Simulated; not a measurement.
# AsNOF2, a composed functional: a self-consistent calculation at fixed positions

Program: an electronic-structure code (development build), plane waves with its own PAW datasets. The system is an isolated atom, molecule or cluster in a periodic box.

## Input

Lengths are in Å, energies in eV and positions fractional. Keys for the starting density, mixing and convergence are left out.

```yaml
crystal:
  lattice:
    - [13.940906, 0.0, 0.0]
    - [0.0, 14.828894, 0.0]
    - [0.0, 0.0, 13.268118]
  atoms:
    - { symbol: As, position: [0.535736451, 0.431880563, 0.442998909] }
    - { symbol: "N", position: [0.587291447, 0.545093093, 0.481775023] }
    - { symbol: O, position: [0.552918562, 0.612005392, 0.443561559] }
    - { symbol: F, position: [0.412708553, 0.469507839, 0.433635805] }
    - { symbol: F, position: [0.524435959, 0.387994608, 0.566364195] }
kpoints:
  mp_grid: { grid: [1, 1, 1], shift: [0.0, 0.0, 0.0] }
magnetization:
  spin_polarized: false
scf:
  occupations: { method: fixed }
  lower_state_search: "off"
hamiltonian:
  pseudopotentials: { kind: paw }
  xc:
    exchange: { pbe: { weight: 1.0, kappa: 0.642, mu: 0.1563 } }
    correlation: pbe
basis:
  ecutwfc: 420
```

## Result

- Free energy: -7363.0184 eV per cell, -1472.6037 eV per atom (its zero depends on the PAW datasets)
- Valence electrons: 40
- k-points at the start of the run: 1
- Spin: not polarised

Electrons near each atom are the smooth valence density's integral over a sphere (radii in Å: As 1.40, N 1.02, O 0.95, F 0.96). The spheres may overlap, only waves up to 11 Å⁻¹ are summed, and the values aren't ionic charges.

| Atom | Electrons |
|---|---|
| As 1 | 14.86 |
| N 2 | 5.47 |
| O 3 | 5.89 |
| F 4 | 6.67 |
| F 5 | 6.69 |

Long-wave Fourier components of the smooth valence density, as its integral over the cell times exp(-iG·r), in electrons:

| h k l | d, Å | Re | Im |
|---|---|---|---|
| 0 1 0 | 14.829 | -34.6 | -6.63 |
| 1 0 0 | 13.941 | -36.7 | 5.05 |
| 0 0 1 | 13.268 | -36.7 | -7.59 |
| 1 1 0 | 10.157 | 31.0 | 2.63 |
| 1 -1 0 | 10.157 | 32.3 | -10.5 |
| 0 1 1 | 9.888 | 32.5 | 13.0 |
| 0 1 -1 | 9.888 | 31.0 | -1.25 |
| 1 0 1 | 9.611 | 33.7 | 1.94 |
| 1 0 -1 | 9.611 | 33.6 | -11.6 |
| 1 1 1 | 8.065 | -29.0 | -7.79 |
| 1 1 -1 | 8.065 | -27.7 | 3.71 |
| 1 -1 1 | 8.065 | -28.9 | 2.64 |
| 1 -1 -1 | 8.065 | -30.5 | 16.5 |
| 0 2 0 | 7.414 | 21.1 | 11.4 |

This state isn't known to be the ground state.
